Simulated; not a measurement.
# Ru2AlNb, PBEsol: a self-consistent calculation at fixed positions

Program: an electronic-structure code (development build), plane waves with its own PAW datasets. The cell is a crystal's, with a point defect. It was generated, and needn't be a real material.

## Input

Lengths are in Å, energies in eV and positions fractional. Keys for the starting density, mixing and convergence are left out.

```yaml
crystal:
  lattice:
    - [0.040398, 3.150464, 3.135977]
    - [3.118167, 0.051653, 3.124722]
    - [3.183043, 3.204085, -0.013222]
  atoms:
    - { symbol: Ru, position: [0.251881, 0.255817, 0.244902] }
    - { symbol: Al, position: [0.768384, 0.727338, 0.765742] }
    - { symbol: Ru, position: [0.972659, 0.060584, 0.970793] }
    - { symbol: Nb, position: [0.489844, 0.550662, 0.435786] }
kpoints:
  mp_grid: { grid: [5, 5, 5], shift: [0.5, 0.0, 0.0] }
magnetization:
  spin_polarized: false
scf:
  occupations: { method: fermi_dirac, width: 0.0368 }
  lower_state_search: "off"
hamiltonian:
  pseudopotentials: { kind: paw }
  xc: pbesol
basis:
  ecutwfc: 420
```

## Result

- Free energy: -16652.3621 eV per cell, -4163.0905 eV per atom (its zero depends on the PAW datasets)
- Energy extrapolated to zero smearing: -16652.3507 eV per cell
- Valence electrons: 48
- k-points at the start of the run: 63
- Spin: not polarised

Electrons near each atom are the smooth valence density's integral over a sphere (radii in Å: Ru 1.40, Al 1.40, Nb 1.40). The spheres may overlap, only waves up to 11 Å⁻¹ are summed, and the values aren't ionic charges.

| Atom | Electrons |
|---|---|
| Ru 1 | 15.27 |
| Al 2 | 2.53 |
| Ru 3 | 15.21 |
| Nb 4 | 11.54 |

Long-wave Fourier components of the smooth valence density, as the integral over the cell of the density times exp(-iG·r), in electrons:

| h k l | d, Å | Re | Im |
|---|---|---|---|
| 0 0 1 | 3.676 | 4.02 | -11.5 |
| 1 1 1 | 3.655 | 3.25 | 8.72 |
| 1 0 0 | 3.593 | 2.88 | -8.78 |
| 0 1 0 | 3.576 | 2.08 | -11.7 |
| 1 0 1 | 3.150 | 5.14 | 6.78 |
| 1 1 0 | 3.137 | 6.06 | -3.47 |
| 0 1 1 | 3.129 | 6.26 | -1.37 |
| 1 1 2 | 2.258 | 17.6 | 3.59 |
| 1 0 -1 | 2.224 | 17.7 | -1.85 |
| 0 1 -1 | 2.223 | 15.7 | -7.01 |
| 2 1 1 | 2.222 | 17.8 | 1.73 |
| 1 2 1 | 2.207 | 17.0 | -3.71 |
| 1 -1 0 | 2.184 | 16.0 | 5.21 |
| 1 0 2 | 1.917 | 2.13 | 5.58 |

This state isn't known to be the ground state.
